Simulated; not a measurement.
# S2Na2K2, a composed functional: a self-consistent calculation at fixed positions

Program: an electronic-structure code (development build), plane waves with its own PAW datasets. The cell is a known structure type with other elements put in, at an estimated volume. It was generated, and needn't be a real material.

## Input

Lengths are in Å, energies in eV and positions fractional. Keys for the starting density, mixing and convergence are left out.

```yaml
crystal:
  lattice:
    - [4.623305, 0.0, 0.0]
    - [0.0, 4.623305, 0.0]
    - [0.0, 0.0, 7.533849]
  atoms:
    - { symbol: S, position: [0.25, 0.25, 0.21] }
    - { symbol: S, position: [0.75, 0.75, 0.79] }
    - { symbol: Na, position: [0.75, 0.25, 0.0] }
    - { symbol: Na, position: [0.25, 0.75, 0.0] }
    - { symbol: K, position: [0.25, 0.25, 0.65] }
    - { symbol: K, position: [0.75, 0.75, 0.35] }
kpoints:
  mp_grid: { grid: [4, 4, 3], shift: [0.0, 0.0, 0.5] }
magnetization:
  spin_polarized: false
scf:
  occupations: { method: fermi_dirac }
  lower_state_search: "off"
hamiltonian:
  pseudopotentials: { kind: paw }
  xc: { exchange: { rpw86: 0.65, b88: 0.35 }, correlation: pbesol }
basis:
  ecutwfc: 420
```

## Result

- Free energy: -7935.2330 eV per cell, -1322.5388 eV per atom (its zero depends on the PAW datasets)
- Energy extrapolated to zero smearing: -7935.2330 eV per cell
- Valence electrons: 48
- k-points at the start of the run: 12
- Spin: not polarised

Electrons near each atom are the smooth valence density's integral over a sphere (radii in Å: S 1.32, Na 1.40, K 1.40). The spheres may overlap, only waves up to 11 Å⁻¹ are summed, and the values aren't ionic charges.

| Atom | Electrons |
|---|---|
| S 1 | 5.28 |
| S 2 | 5.28 |
| Na 3 | 8.36 |
| Na 4 | 8.36 |
| K 5 | 7.83 |
| K 6 | 7.83 |

Long-wave Fourier components of the smooth valence density, as the integral over the cell of the density times exp(-iG·r), in electrons:

| h k l | d, Å | Re | Im |
|---|---|---|---|
| 0 0 1 | 7.534 | 10.2 | 0.00 |
| 0 1 1 | 3.941 | 2.25 | 0.00 |
| 0 1 -1 | 3.941 | -2.25 | 0.00 |
| 1 0 1 | 3.941 | 2.25 | 0.00 |
| 1 0 -1 | 3.941 | -2.25 | 0.00 |
| 0 0 2 | 3.767 | 4.03 | 0.00 |
| 1 1 0 | 3.269 | -3.31 | 0.00 |
| 1 -1 0 | 3.269 | 3.31 | 0.00 |
| 1 1 1 | 2.999 | 18.0 | 0.00 |
| 1 1 -1 | 2.999 | 18.0 | 0.00 |
| 1 -1 1 | 2.999 | -18.0 | 0.00 |
| 1 -1 -1 | 2.999 | -18.0 | 0.00 |
| 0 1 2 | 2.920 | -11.9 | 0.00 |
| 0 1 -2 | 2.920 | 11.9 | 0.00 |

This state isn't known to be the ground state.
